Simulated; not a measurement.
# Cs2Pb2F6, a composed functional: a self-consistent calculation at fixed positions

Program: an electronic-structure code (development build), plane waves with its own PAW datasets. The cell is strained, with displaced atoms. It was generated, and needn't be a real material.

## Input

Lengths are in Å, energies in eV and positions fractional. Keys for the starting density, mixing and convergence are left out.

```yaml
crystal:
  lattice:
    - [3.427771, 2.002186, 5.253295]
    - [-3.42009, 2.029696, 5.238276]
    - [0.027665, -3.8551, 5.180727]
  atoms:
    - { symbol: Cs, position: [0.248976, 0.254006, 0.241881] }
    - { symbol: Cs, position: [0.747927, 0.748873, 0.753624] }
    - { symbol: Pb, position: [0.989294, 0.992782, 0.986652] }
    - { symbol: Pb, position: [0.492785, 0.487294, 0.497277] }
    - { symbol: F, position: [0.777182, 0.683614, 0.297757] }
    - { symbol: F, position: [0.305994, 0.783495, 0.670392] }
    - { symbol: F, position: [0.688588, 0.276016, 0.772133] }
    - { symbol: F, position: [0.782427, 0.191387, 0.277121] }
    - { symbol: F, position: [0.178499, 0.284218, 0.786072] }
    - { symbol: F, position: [0.296934, 0.785502, 0.166762] }
kpoints:
  mp_grid: { grid: [2, 2, 2], shift: [0, 0, 0] }
magnetization:
  spin_polarized: false
scf:
  occupations: { method: fermi_dirac }
hamiltonian:
  pseudopotentials: { kind: paw }
  xc: { exchange: pbe, correlation: pbe, exx: { coeff: 0.174 } }
basis:
  ecutwfc: 420
```

## Result

The hybrid ran on the mesh above. Its free energy and density were then corrected to a 3×3×4 mesh, by adding the change that a PBE run showed between the two meshes.

- Free energy: -40018.3372 eV per cell, -4001.8337 eV per atom (its zero depends on the PAW datasets)
- Valence electrons: 88
- k-points at the start of the run: 8
- Spin: not polarised

Electrons near each atom are the smooth valence density's integral over a sphere (radii in Å: Cs 1.40, Pb 1.40, F 0.96). The spheres may overlap, only waves up to 11 Å⁻¹ are summed, and the values aren't ionic charges.

| Atom | Electrons |
|---|---|
| Cs 1 | 6.69 |
| Cs 2 | 6.70 |
| Pb 3 | 11.84 |
| Pb 4 | 11.90 |
| F 5 | 6.71 |
| F 6 | 6.72 |
| F 7 | 6.73 |
| F 8 | 6.71 |
| F 9 | 6.71 |
| F 10 | 6.71 |

Long-wave Fourier components of the smooth valence density, as the integral over the cell of the density times exp(-iG·r), in electrons:

| h k l | d, Å | Re | Im |
|---|---|---|---|
| 0 1 0 | 5.565 | -0.13 | -0.54 |
| 1 0 0 | 5.545 | -1.44 | 0.85 |
| 0 0 1 | 5.457 | -0.14 | 0.94 |
| 1 1 1 | 5.223 | -0.06 | 0.49 |
| 1 1 0 | 4.749 | 20.8 | -4.77 |
| 1 0 1 | 4.715 | 21.5 | -3.97 |
| 0 1 1 | 4.676 | 21.6 | -2.81 |
| 1 -1 0 | 3.424 | 12.2 | 1.78 |
| 0 1 -1 | 3.409 | 13.2 | -0.59 |
| 1 0 -1 | 3.386 | 13.1 | -1.11 |
| 2 1 1 | 3.286 | 12.2 | -1.81 |
| 1 2 1 | 3.281 | 12.1 | 0.86 |
| 1 1 2 | 3.225 | 11.8 | -3.43 |
| 1 -1 1 | 2.912 | -0.91 | 1.20 |

This state isn't known to be the ground state.
